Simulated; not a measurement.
# BaF5Cr, BLYP: a self-consistent calculation at fixed positions

Program: an electronic-structure code (development build), plane waves with its own PAW datasets. The cell is a crystal's, with a point defect. It was generated, and needn't be a real material.

## Input

Lengths are in Å, energies in eV and positions fractional. Keys for the starting density, mixing and convergence are left out.

```yaml
crystal:
  lattice:
    - [3.577549, 2.059846, 2.287706]
    - [-3.541721, 1.992623, 2.2923]
    - [-0.040303, -4.102369, 2.334374]
  atoms:
    - { symbol: Ba, position: [0.476566, 0.437707, 0.470485] }
    - { symbol: F, position: [0.266467, 0.908669, 0.269712] }
    - { symbol: F, position: [0.282312, 0.283636, 0.923806] }
    - { symbol: F, position: [0.895217, 0.207881, 0.316011] }
    - { symbol: F, position: [0.692141, 0.124333, 0.696147] }
    - { symbol: F, position: [0.738032, 0.75477, 0.09723] }
    - { symbol: Cr, position: [0.006424, 0.001115, 0.995929] }
kpoints:
  mp_grid: { grid: [4, 4, 4], shift: [0.0, 0.0, 0.5] }
magnetization:
  spin_polarized: false
scf:
  occupations: { method: fermi_dirac }
  lower_state_search: "off"
hamiltonian:
  pseudopotentials: { kind: paw }
  xc: blyp
total_charge: -1
basis:
  ecutwfc: 420
```

## Result

- Free energy: -13402.5956 eV per cell, -1914.6565 eV per atom (its zero depends on the PAW datasets)
- Energy extrapolated to zero smearing: -13402.4233 eV per cell
- Valence electrons: 60
- k-points at the start of the run: 32
- Spin: not polarised

Electrons near each atom are the smooth valence density's integral over a sphere (radii in Å: Ba 1.40, F 0.96, Cr 1.40). The spheres may overlap, only waves up to 11 Å⁻¹ are summed, and the values aren't ionic charges.

| Atom | Electrons |
|---|---|
| Ba 1 | 7.57 |
| F 2 | 6.82 |
| F 3 | 6.81 |
| F 4 | 6.79 |
| F 5 | 6.79 |
| F 6 | 6.82 |
| Cr 7 | 15.12 |

Long-wave Fourier components of the smooth valence density, as its integral over the cell times exp(-iG·r), in electrons:

| h k l | d, Å | Re | Im |
|---|---|---|---|
| 0 0 1 | 4.619 | 10.9 | -7.73 |
| 1 0 0 | 4.600 | 5.84 | 2.39 |
| 0 1 0 | 4.562 | 16.3 | -9.39 |
| 1 0 -1 | 3.572 | 14.1 | 2.26 |
| 1 -1 0 | 3.559 | 15.1 | 2.57 |
| 0 1 -1 | 3.514 | 3.05 | 6.66 |
| 0 1 1 | 3.031 | 16.4 | 2.10 |
| 1 0 1 | 3.016 | 8.70 | -7.23 |
| 1 1 0 | 2.992 | 10.8 | 0.13 |
| 1 -1 -1 | 2.840 | 19.4 | -1.05 |
| 1 -1 1 | 2.799 | 16.4 | -1.61 |
| 1 1 -1 | 2.786 | 8.16 | 3.72 |
| 0 0 2 | 2.309 | 2.48 | 2.18 |
| 1 1 1 | 2.305 | -15.3 | -2.68 |

This state isn't known to be the ground state.
